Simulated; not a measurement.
# Pb2Pd2O4, r2SCAN +U with spin-orbit coupling: a self-consistent calculation at fixed positions

Program: an electronic-structure code (development build), plane waves with its own PAW datasets. The cell matches entry 2002191 of the Crystallography Open Database, at 1.000 times its volume per atom.

## Input

Lengths are in Å, energies in eV and positions fractional. Keys for the starting density, mixing and convergence are left out.

```yaml
crystal:
  lattice:
    - [0.0, 0.0, 4.659889]
    - [4.729887, -2.731435, 2.329944]
    - [4.729887, 2.731435, -2.329944]
  atoms:
    - { symbol: Pb, position: [0.0247, 0.75, 0.25] }
    - { symbol: Pb, position: [0.9753, 0.25, 0.75] }
    - { symbol: Pd, position: [0.5, 0.0, 0.5], spin: 1, spin_axis: [0.79653, 0.45998, -0.39237] }
    - { symbol: Pd, position: [0.5, 0.5, 0.0], spin: 1, spin_axis: [0.79653, 0.45998, -0.39237] }
    - { symbol: O, position: [0.0, 0.354, 0.354] }
    - { symbol: O, position: [0.5, 0.146, 0.146] }
    - { symbol: O, position: [0.0, 0.646, 0.646] }
    - { symbol: O, position: [0.5, 0.854, 0.854] }
kpoints:
  mp_grid: { grid: [5, 4, 4], shift: [0.5, 0.5, 0.5] }
magnetization:
  noncollinear: true
  spin_orbit: true
scf:
  occupations: { method: gaussian, width: 0.0622 }
hamiltonian:
  pseudopotentials: { kind: paw_fr }
  xc: r2scan
  hubbard:
    projectors: all-electron-ortho-atomic
    sites: [{ species: Pd, l: d, u_eff: 2.51 }]
basis:
  ecutwfc: 500
```

## Result

- Free energy: -40000.9272 eV per cell, -5000.1159 eV per atom (its zero depends on the PAW datasets)
- Energy extrapolated to zero smearing: -40000.9272 eV per cell
- Valence electrons: 88
- k-points at the start of the run: 40
- Spin: spinor wavefunctions, with every site's spin moment under 0.01 μB

Electrons near each atom are the smooth valence density's integral over a sphere (radii in Å: Pb 1.40, Pd 1.40, O 0.95). The spheres may overlap, only waves up to 11 Å⁻¹ are summed, and the values aren't ionic charges.

| Atom | Electrons |
|---|---|
| Pb 1 | 11.99 |
| Pb 2 | 11.99 |
| Pd 3 | 17.49 |
| Pd 4 | 17.49 |
| O 5 | 5.67 |
| O 6 | 5.67 |
| O 7 | 5.67 |
| O 8 | 5.67 |

Eigenvalues of the Hubbard occupation matrices (spin and orbital together):

- Pd 3 4d: 0.47 0.47 0.94 0.94 0.98 0.98 0.99 0.99 0.99 0.99
- Pd 4 4d: 0.47 0.47 0.94 0.94 0.98 0.98 0.99 0.99 0.99 0.99

Long-wave Fourier components of the smooth valence density, as the integral over the cell of the density times exp(-iG·r), in electrons:

| h k l | d, Å | Re | Im |
|---|---|---|---|
| 0 1 1 | 4.730 | -14.4 | 0.00 |
| 1 0 -1 | 4.180 | -9.41 | 0.00 |
| 1 1 0 | 4.180 | -9.41 | 0.00 |
| 1 0 0 | 3.545 | -8.80 | 0.00 |
| 1 1 -1 | 3.545 | 8.80 | 0.00 |
| 1 1 1 | 2.837 | 36.0 | 0.00 |
| 1 -1 -1 | 2.837 | 36.0 | 0.00 |
| 1 0 -2 | 2.837 | -36.0 | 0.00 |
| 1 2 0 | 2.837 | -36.0 | 0.00 |
| 0 1 -1 | 2.731 | -18.4 | 0.00 |
| 1 2 1 | 2.611 | 16.8 | 0.00 |
| 1 -1 -2 | 2.611 | 16.8 | 0.00 |
| 0 0 2 | 2.365 | 3.55 | 0.00 |
| 0 2 0 | 2.365 | 3.55 | 0.00 |

This state isn't known to be the ground state.
